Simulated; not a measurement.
# Cl8Ba4, r2SCAN: a self-consistent calculation at fixed positions

Program: an electronic-structure code (development build), plane waves with its own PAW datasets. The cell is strained, with displaced atoms. It was generated, and needn't be a real material.

## Input

Lengths are in Å, energies in eV and positions fractional. Keys for the starting density, mixing and convergence are left out.

```yaml
crystal:
  lattice:
    - [7.947428, -0.046312, 0.098254]
    - [-0.027858, 4.632421, -0.025064]
    - [0.117692, -0.049911, 9.496757]
  atoms:
    - { symbol: Cl, position: [0.15539, 0.260135, 0.413764] }
    - { symbol: Cl, position: [0.372011, 0.792126, 0.949667] }
    - { symbol: Cl, position: [0.670844, 0.262761, 0.119928] }
    - { symbol: Cl, position: [0.810027, 0.73627, 0.595771] }
    - { symbol: Ba, position: [0.204517, 0.235499, 0.083336] }
    - { symbol: Ba, position: [0.242616, 0.736627, 0.592893] }
    - { symbol: Ba, position: [0.726555, 0.212403, 0.384092] }
    - { symbol: Ba, position: [0.732868, 0.762669, 0.849536] }
    - { symbol: Cl, position: [0.980098, 0.280113, 0.855611] }
    - { symbol: Cl, position: [0.413776, 0.742089, 0.330963] }
    - { symbol: Cl, position: [0.559917, 0.263549, 0.65497] }
    - { symbol: Cl, position: [0.000912, 0.768045, 0.109051] }
kpoints:
  mp_grid: { grid: [3, 4, 2], shift: [0.0, 0.0, 0.5] }
magnetization:
  spin_polarized: false
scf:
  occupations: { method: fermi_dirac, width: 0.1296 }
  lower_state_search: "off"
hamiltonian:
  pseudopotentials: { kind: paw }
  xc: r2scan
basis:
  ecutwfc: 500
```

## Result

- Free energy: -32557.1866 eV per cell, -2713.0989 eV per atom (its zero depends on the PAW datasets)
- Energy extrapolated to zero smearing: -32557.1866 eV per cell
- Valence electrons: 96
- k-points at the start of the run: 12
- Spin: not polarised

Electrons near each atom are the smooth valence density's integral over a sphere (radii in Å: Cl 1.28, Ba 1.40). The spheres may overlap, only waves up to 11 Å⁻¹ are summed, and the values aren't ionic charges.

| Atom | Electrons |
|---|---|
| Cl 1 | 6.29 |
| Cl 2 | 6.31 |
| Cl 3 | 6.31 |
| Cl 4 | 6.39 |
| Ba 5 | 7.43 |
| Ba 6 | 7.34 |
| Ba 7 | 7.41 |
| Ba 8 | 7.45 |
| Cl 9 | 6.29 |
| Cl 10 | 6.26 |
| Cl 11 | 6.28 |
| Cl 12 | 6.32 |

Long-wave Fourier components of the smooth valence density, as the integral over the cell of the density times exp(-iG·r), in electrons:

| h k l | d, Å | Re | Im |
|---|---|---|---|
| 0 0 1 | 9.494 | 1.27 | 0.18 |
| 1 0 0 | 7.945 | 0.34 | 1.72 |
| 1 0 1 | 6.168 | -1.50 | -0.79 |
| 1 0 -1 | 6.021 | 11.6 | -1.25 |
| 0 0 2 | 4.747 | 8.47 | -2.07 |
| 0 1 0 | 4.632 | 1.01 | 0.02 |
| 0 1 -1 | 4.180 | 10.3 | 1.95 |
| 0 1 1 | 4.146 | -6.34 | -1.28 |
| 1 0 2 | 4.120 | 1.94 | -9.41 |
| 1 0 -2 | 4.032 | 5.32 | -6.77 |
| 1 -1 0 | 4.022 | -5.05 | 2.58 |
| 1 1 0 | 3.982 | 3.19 | -2.41 |
| 2 0 0 | 3.973 | -12.1 | -4.16 |
| 1 -1 1 | 3.732 | 3.50 | 3.29 |

This state isn't known to be the ground state.
